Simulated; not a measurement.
# Cu2O4H4, r2SCAN: a self-consistent calculation at fixed positions

Program: an electronic-structure code (development build), plane waves with its own PAW datasets. The cell is a crystal's, with a point defect. It was generated, and needn't be a real material. It carries a charge of +1 e.

## Input

Lengths are in Å, energies in eV and positions fractional. Keys for the starting density, mixing and convergence are left out.

```yaml
crystal:
  lattice:
    - [2.907329, 0.005124, -0.002848]
    - [1.444456, -5.244184, -0.011822]
    - [0.00508, -0.010319, -5.192015]
  atoms:
    - { symbol: Cu, position: [0.176393, 0.642752, 0.744979] }
    - { symbol: Cu, position: [0.823206, 0.357296, 0.246874] }
    - { symbol: O, position: [0.546265, 0.885579, 0.745393] }
    - { symbol: O, position: [0.434359, 0.11335, 0.24748] }
    - { symbol: O, position: [0.783729, 0.402209, 0.803874] }
    - { symbol: H, position: [0.20144, 0.59622, 0.304416] }
    - { symbol: H, position: [0.501756, 0.979894, 0.593626] }
    - { symbol: O, position: [0.498511, 0.013875, 0.096374] }
    - { symbol: H, position: [0.905411, 0.198043, 0.802401] }
    - { symbol: H, position: [0.09684, 0.801671, 0.312373] }
kpoints:
  mp_grid: { grid: [6, 4, 4], shift: [0.5, 0.0, 0.0] }
magnetization:
  spin_polarized: false
scf:
  occupations: { method: fermi_dirac, width: 0.0247 }
  lower_state_search: "off"
hamiltonian:
  pseudopotentials: { kind: paw }
  xc: r2scan
total_charge: 1
basis:
  ecutwfc: 500
```

## Result

- Free energy: -15590.6139 eV per cell, -1559.0614 eV per atom (its zero depends on the PAW datasets)
- Energy extrapolated to zero smearing: -15590.6054 eV per cell
- Valence electrons: 65
- k-points at the start of the run: 48
- Spin: not polarised

Electrons near each atom are the smooth valence density's integral over a sphere (radii in Å: Cu 1.40, O 0.95, H 0.66). The spheres may overlap, only waves up to 11 Å⁻¹ are summed, and the values aren't ionic charges.

| Atom | Electrons |
|---|---|
| Cu 1 | 18.93 |
| Cu 2 | 18.56 |
| O 3 | 5.88 |
| O 4 | 7.21 |
| O 5 | 5.72 |
| H 6 | 0.62 |
| H 7 | 1.17 |
| O 8 | 7.12 |
| H 9 | 0.80 |
| H 10 | 0.55 |

Long-wave Fourier components of the smooth valence density, as the integral over the cell of the density times exp(-iG·r), in electrons:

| h k l | d, Å | Re | Im |
|---|---|---|---|
| 0 1 0 | 5.247 | -11.9 | -2.79 |
| 0 0 1 | 5.192 | 4.89 | 2.05 |
| 0 1 1 | 3.698 | -24.6 | -7.93 |
| 0 1 -1 | 3.683 | 29.1 | 2.65 |
| 1 0 0 | 2.804 | 2.10 | 3.17 |
| 1 1 0 | 2.799 | 2.25 | -3.64 |
| 0 2 0 | 2.623 | -0.06 | 3.17 |
| 0 0 2 | 2.596 | -37.4 | -2.16 |
| 1 0 1 | 2.468 | 14.0 | 4.16 |
| 1 1 1 | 2.467 | -18.9 | 1.16 |
| 1 0 -1 | 2.466 | -19.0 | 0.11 |
| 1 1 -1 | 2.461 | 14.4 | -4.74 |
| 0 2 1 | 2.345 | 17.2 | 0.66 |
| 0 2 -1 | 2.338 | -11.1 | 1.67 |

This state isn't known to be the ground state.
